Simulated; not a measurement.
# Sc2B2, a composed functional: a self-consistent calculation at fixed positions

Program: an electronic-structure code (development build), plane waves with its own PAW datasets. The cell is a known structure type with other elements put in, at an estimated volume. It was generated, and needn't be a real material.

## Input

Lengths are in Å, energies in eV and positions fractional. Keys for the starting density, mixing and convergence are left out.

```yaml
crystal:
  lattice:
    - [3.483945, 0.0, 0.0]
    - [1.741973, -4.607935, 0.0]
    - [0.0, 0.0, -3.344503]
  atoms:
    - { symbol: Sc, position: [0.146, 0.708, 0.75] }
    - { symbol: Sc, position: [0.854, 0.292, 0.25] }
    - { symbol: B, position: [0.444, 0.112, 0.75] }
    - { symbol: B, position: [0.556, 0.888, 0.25] }
kpoints:
  mp_grid: { grid: [3, 2, 3], shift: [0, 0, 0] }
magnetization:
  spin_polarized: false
scf:
  occupations: { method: cold, width: 0.1041 }
hamiltonian:
  pseudopotentials: { kind: paw }
  xc: { preset: r2scan0, exx: 0.35 }
basis:
  ecutwfc: 500
```

## Result

The hybrid ran on the mesh above. Its free energy and density were then corrected to a 6×4×5 mesh, by adding the change that an r2SCAN run showed between the two meshes.

- Free energy: -4594.2495 eV per cell, -1148.5624 eV per atom (its zero depends on the PAW datasets)
- Valence electrons: 28
- k-points at the start of the run: 8
- Spin: not polarised

Electrons near each atom are the smooth valence density's integral over a sphere (radii in Å: Sc 1.40, B 1.15). The spheres may overlap, only waves up to 11 Å⁻¹ are summed, and the values aren't ionic charges.

| Atom | Electrons |
|---|---|
| Sc 1 | 9.63 |
| Sc 2 | 9.63 |
| B 3 | 2.84 |
| B 4 | 2.84 |

Long-wave Fourier components of the smooth valence density, as its integral over the cell times exp(-iG·r), in electrons:

| h k l | d, Å | Re | Im |
|---|---|---|---|
| 0 1 0 | 4.608 | -0.90 | 0.00 |
| 1 1 0 | 3.259 | 5.23 | 0.00 |
| 1 0 0 | 3.259 | 5.23 | 0.00 |
| 0 1 1 | 2.707 | -9.33 | 0.00 |
| 0 1 -1 | 2.707 | 9.33 | 0.00 |
| 1 0 1 | 2.334 | 8.34 | 0.00 |
| 1 0 -1 | 2.334 | -8.34 | 0.00 |
| 1 1 1 | 2.334 | -8.35 | 0.00 |
| 1 1 -1 | 2.334 | 8.35 | 0.00 |
| 1 2 0 | 2.304 | -9.56 | 0.00 |
| 1 -1 0 | 2.304 | -9.61 | 0.00 |
| 0 2 0 | 2.304 | -8.32 | 0.00 |
| 1 2 1 | 1.897 | -3.31 | 0.00 |
| 1 2 -1 | 1.897 | 3.31 | 0.00 |

A later search on this cell and these settings reached a state 20 meV per atom lower, so the state above isn't the ground state.
